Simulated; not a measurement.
# Ir3LaSn2, a composed functional: a self-consistent calculation at fixed positions

Program: an electronic-structure code (development build), plane waves with its own PAW datasets. The cell is a known structure type with other elements put in, then strained and with its atoms displaced. It was generated, and needn't be a real material.

## Input

Lengths are in Å, energies in eV and positions fractional. Keys for the starting density, mixing and convergence are left out.

```yaml
crystal:
  lattice:
    - [5.842875, 0.019775, -0.016563]
    - [-2.904312, 5.047599, 0.021949]
    - [-0.011578, 0.011032, 4.108518]
  atoms:
    - { symbol: Ir, position: [0.517155, 0.033986, 0.528875] }
    - { symbol: Ir, position: [0.530814, 0.514839, 0.575464] }
    - { symbol: Ir, position: [0.996114, 0.542269, 0.500226] }
    - { symbol: La, position: [0.0089, 0.995352, 0.041532] }
    - { symbol: Sn, position: [0.294068, 0.657689, 0.020081] }
    - { symbol: Sn, position: [0.673418, 0.361341, 0.978984] }
kpoints:
  mp_grid: { grid: [4, 4, 5], shift: [0.0, 0.0, 0.5] }
magnetization:
  spin_polarized: false
scf:
  occupations: { method: fermi_dirac }
  lower_state_search: "off"
hamiltonian:
  pseudopotentials: { kind: paw }
  xc: { exchange: r2scan, correlation: pbe }
basis:
  ecutwfc: 500
```

## Result

- Free energy: -54181.5853 eV per cell, -9030.2642 eV per atom (its zero depends on the PAW datasets)
- Energy extrapolated to zero smearing: -54181.5352 eV per cell
- Valence electrons: 90
- k-points at the start of the run: 42
- Spin: not polarised

Electrons near each atom are the smooth valence density's integral over a sphere (radii in Å: Ir 1.40, La 1.40, Sn 1.40). The spheres may overlap, only waves up to 11 Å⁻¹ are summed, and the values aren't ionic charges.

| Atom | Electrons |
|---|---|
| Ir 1 | 16.02 |
| Ir 2 | 16.28 |
| Ir 3 | 16.23 |
| La 4 | 8.14 |
| Sn 5 | 12.59 |
| Sn 6 | 13.00 |

Long-wave Fourier components of the smooth valence density, as its integral over the cell times exp(-iG·r), in electrons:

| h k l | d, Å | Re | Im |
|---|---|---|---|
| 1 0 0 | 5.074 | -14.6 | 3.30 |
| 0 1 0 | 5.057 | -19.8 | 3.06 |
| 1 -1 0 | 5.045 | -17.7 | -9.43 |
| 0 0 1 | 4.108 | -10.5 | 6.68 |
| 1 -1 -1 | 3.197 | 4.06 | 1.16 |
| 0 1 1 | 3.197 | 5.23 | -4.96 |
| 1 0 -1 | 3.196 | 10.2 | 4.03 |
| 1 0 1 | 3.190 | 3.63 | -12.2 |
| 0 1 -1 | 3.180 | 1.65 | 3.57 |
| 1 -1 1 | 3.174 | 8.91 | 5.43 |
| 1 1 0 | 2.929 | 9.60 | 3.32 |
| 2 -1 0 | 2.921 | 9.80 | 3.39 |
| 1 -2 0 | 2.912 | 8.24 | 5.15 |
| 2 0 0 | 2.537 | 16.8 | -6.90 |

This state isn't known to be the ground state.
